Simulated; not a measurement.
# CoS2H, a composed functional: a self-consistent calculation at fixed positions

Program: an electronic-structure code (development build), plane waves with its own PAW datasets. The cell is a known structure type with other elements put in, at an estimated volume. It was generated, and needn't be a real material.

## Input

Lengths are in Å, energies in eV and positions fractional. Keys for the starting density, mixing and convergence are left out.

```yaml
crystal:
  lattice:
    - [3.502746, 0.0, 0.0]
    - [-1.751373, 3.033472, 0.0]
    - [-1.751373, 1.011157, 5.463167]
  atoms:
    - { symbol: Co, position: [0.0, 0.0, 0.0] }
    - { symbol: S, position: [0.4051, 0.5949, 0.2153] }
    - { symbol: S, position: [0.5949, 0.4051, 0.7847] }
    - { symbol: H, position: [0.5, 0.5, 0.5] }
kpoints:
  mp_grid: { grid: [6, 6, 4], shift: [0.0, 0.0, 0.5] }
magnetization:
  spin_polarized: false
scf:
  occupations: { method: cold, width: 0.2504 }
  lower_state_search: "off"
hamiltonian:
  pseudopotentials: { kind: paw }
  xc: { exchange: r2scan, correlation: pbesol }
basis:
  ecutwfc: 500
```

## Result

- Free energy: -6970.3267 eV per cell, -1742.5817 eV per atom (its zero depends on the PAW datasets)
- Energy extrapolated to zero smearing: -6970.3267 eV per cell
- Valence electrons: 30
- k-points at the start of the run: 42
- Spin: not polarised

Electrons near each atom are the smooth valence density's integral over a sphere (radii in Å: Co 1.39, S 1.32, H 0.66). The spheres may overlap, only waves up to 11 Å⁻¹ are summed, and the values aren't ionic charges.

| Atom | Electrons |
|---|---|
| Co 1 | 16.84 |
| S 2 | 5.50 |
| S 3 | 5.50 |
| H 4 | 0.71 |

Long-wave Fourier components of the smooth valence density, as its integral over the cell times exp(-iG·r), in electrons:

| h k l | d, Å | Re | Im |
|---|---|---|---|
| 0 0 1 | 5.463 | 16.5 | 0.00 |
| 1 -1 -1 | 2.983 | 7.66 | 0.00 |
| 0 1 0 | 2.983 | 7.66 | 0.00 |
| 1 0 0 | 2.983 | 7.66 | 0.00 |
| 0 1 1 | 2.845 | 14.5 | 0.00 |
| 1 0 -1 | 2.845 | 14.5 | 0.00 |
| 1 -1 0 | 2.845 | 14.5 | 0.00 |
| 0 0 2 | 2.732 | 8.46 | 0.00 |
| 0 1 -1 | 2.438 | 9.17 | 0.00 |
| 1 -1 -2 | 2.438 | 9.17 | 0.00 |
| 1 0 1 | 2.438 | 9.17 | 0.00 |
| 0 1 2 | 2.226 | 12.4 | 0.00 |
| 1 0 -2 | 2.226 | 12.4 | 0.00 |
| 1 -1 1 | 2.226 | 12.4 | 0.00 |

This state isn't known to be the ground state.
